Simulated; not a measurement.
# WCu2S4, r2SCAN with spin-orbit coupling: a self-consistent calculation at fixed positions

Program: an electronic-structure code (development build), plane waves with its own PAW datasets. The cell is strained, with displaced atoms. It was generated, and needn't be a real material.

## Input

Lengths are in Å, energies in eV and positions fractional. Keys for the starting density, mixing and convergence are left out.

```yaml
crystal:
  lattice:
    - [0.070903, 5.463646, -0.01988]
    - [5.418212, 0.070903, -0.024196]
    - [2.766932, 2.785658, -5.117588]
  atoms:
    - { symbol: W, position: [0.995775, 0.086717, 0.964956], spin: 1, spin_axis: [0.42897, 0.43187, -0.7934] }
    - { symbol: Cu, position: [0.981735, 0.522958, 0.976015], spin: 1, spin_axis: [0.42897, 0.43187, -0.7934] }
    - { symbol: Cu, position: [0.482656, 0.016232, 0.020043], spin: 1, spin_axis: [0.42897, 0.43187, -0.7934] }
    - { symbol: S, position: [0.390005, 0.39935, 0.728345] }
    - { symbol: S, position: [0.560299, 0.053834, 0.272264] }
    - { symbol: S, position: [0.881747, 0.898693, 0.737459] }
    - { symbol: S, position: [0.152792, 0.625982, 0.205653] }
kpoints:
  mp_grid: { grid: [4, 4, 4], shift: [0.5, 0.5, 0.5] }
magnetization:
  noncollinear: true
  spin_orbit: true
scf:
  occupations: { method: fermi_dirac }
hamiltonian:
  pseudopotentials: { kind: paw_fr }
  xc: r2scan
basis:
  ecutwfc: 500
```

## Result

- Free energy: -27255.0742 eV per cell, -3893.5820 eV per atom (its zero depends on the PAW datasets)
- Energy extrapolated to zero smearing: -27255.0706 eV per cell
- Valence electrons: 76
- k-points at the start of the run: 64
- Spin: spinor wavefunctions, with every site's spin moment under 0.01 μB

Electrons near each atom are the smooth valence density's integral over a sphere (radii in Å: W 1.40, Cu 1.40, S 1.32). The spheres may overlap, only waves up to 11 Å⁻¹ are summed, and the values aren't ionic charges.

| Atom | Electrons |
|---|---|
| W 1 | 12.55 |
| Cu 2 | 18.87 |
| Cu 3 | 19.24 |
| S 4 | 5.46 |
| S 5 | 5.67 |
| S 6 | 5.39 |
| S 7 | 5.24 |

Long-wave Fourier components of the smooth valence density, as the integral over the cell of the density times exp(-iG·r), in electrons:

| h k l | d, Å | Re | Im |
|---|---|---|---|
| 0 0 1 | 5.095 | 44.0 | 2.90 |
| 1 0 1 | 4.828 | 8.98 | 7.71 |
| 0 1 1 | 4.800 | 9.79 | -7.15 |
| 1 0 0 | 4.800 | 8.81 | -1.40 |
| 0 1 0 | 4.766 | 10.0 | -3.03 |
| 1 1 1 | 3.897 | -23.7 | 0.81 |
| 1 -1 0 | 3.797 | -23.2 | -1.13 |
| 1 1 2 | 3.113 | -18.5 | -11.4 |
| 1 1 0 | 3.079 | -23.4 | 6.49 |
| 1 -1 -1 | 3.046 | -22.5 | -14.2 |
| 1 -1 1 | 3.043 | -23.7 | 8.82 |
| 1 0 2 | 2.894 | 4.74 | 10.6 |
| 0 1 2 | 2.889 | 6.23 | -7.09 |
| 1 0 -1 | 2.876 | 8.82 | -6.65 |

This state isn't known to be the ground state.
